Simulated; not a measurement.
# GeN2, r2SCAN: a self-consistent calculation at fixed positions

Program: an electronic-structure code (development build), plane waves with its own PAW datasets. The cell is a known structure type with other elements put in, then strained and with its atoms displaced. It was generated, and needn't be a real material.

## Input

Lengths are in Å, energies in eV and positions fractional. Keys for the starting density, mixing and convergence are left out.

```yaml
crystal:
  lattice:
    - [1.42949, 2.443127, 0.00185]
    - [-1.396384, 2.424013, 0.008276]
    - [-0.010409, 0.00947, 4.590831]
  atoms:
    - { symbol: Ge, position: [0.99893, 0.995913, 0.001394] }
    - { symbol: "N", position: [0.368973, 0.316369, 0.242388] }
    - { symbol: "N", position: [0.328582, 0.317017, 0.74378] }
kpoints:
  mp_grid: { grid: [7, 7, 4], shift: [0.0, 0.5, 0.5] }
magnetization:
  spin_polarized: false
scf:
  occupations: { method: fermi_dirac }
  lower_state_search: "off"
hamiltonian:
  pseudopotentials: { kind: paw }
  xc: r2scan
basis:
  ecutwfc: 500
```

## Result

- Free energy: -5067.9324 eV per cell, -1689.3108 eV per atom (its zero depends on the PAW datasets)
- Energy extrapolated to zero smearing: -5067.8983 eV per cell
- Valence electrons: 24
- k-points at the start of the run: 98
- Spin: not polarised

Electrons near each atom are the smooth valence density's integral over a sphere (radii in Å: Ge 1.40, N 1.02). The spheres may overlap, only waves up to 11 Å⁻¹ are summed, and the values aren't ionic charges.

| Atom | Electrons |
|---|---|
| Ge 1 | 14.14 |
| N 2 | 4.78 |
| N 3 | 4.70 |

Long-wave Fourier components of the smooth valence density, as its integral over the cell times exp(-iG·r), in electrons:

| h k l | d, Å | Re | Im |
|---|---|---|---|
| 0 0 1 | 4.591 | 11.5 | -0.10 |
| 1 0 0 | 2.458 | 5.36 | -4.35 |
| 1 1 0 | 2.433 | 5.75 | 4.89 |
| 0 1 0 | 2.429 | 6.25 | -4.70 |
| 0 0 2 | 2.295 | 2.95 | -0.59 |
| 1 0 -1 | 2.169 | 7.40 | -0.46 |
| 1 0 1 | 2.165 | 8.04 | 0.37 |
| 1 1 1 | 2.154 | 8.04 | -0.17 |
| 0 1 1 | 2.153 | 7.71 | 0.01 |
| 1 1 -1 | 2.146 | 7.41 | 0.92 |
| 0 1 -1 | 2.142 | 7.72 | 0.14 |
| 1 0 -2 | 1.679 | 8.14 | 2.24 |
| 1 0 2 | 1.676 | 7.78 | 2.35 |
| 0 1 2 | 1.673 | 7.25 | 2.70 |

This state isn't known to be the ground state.
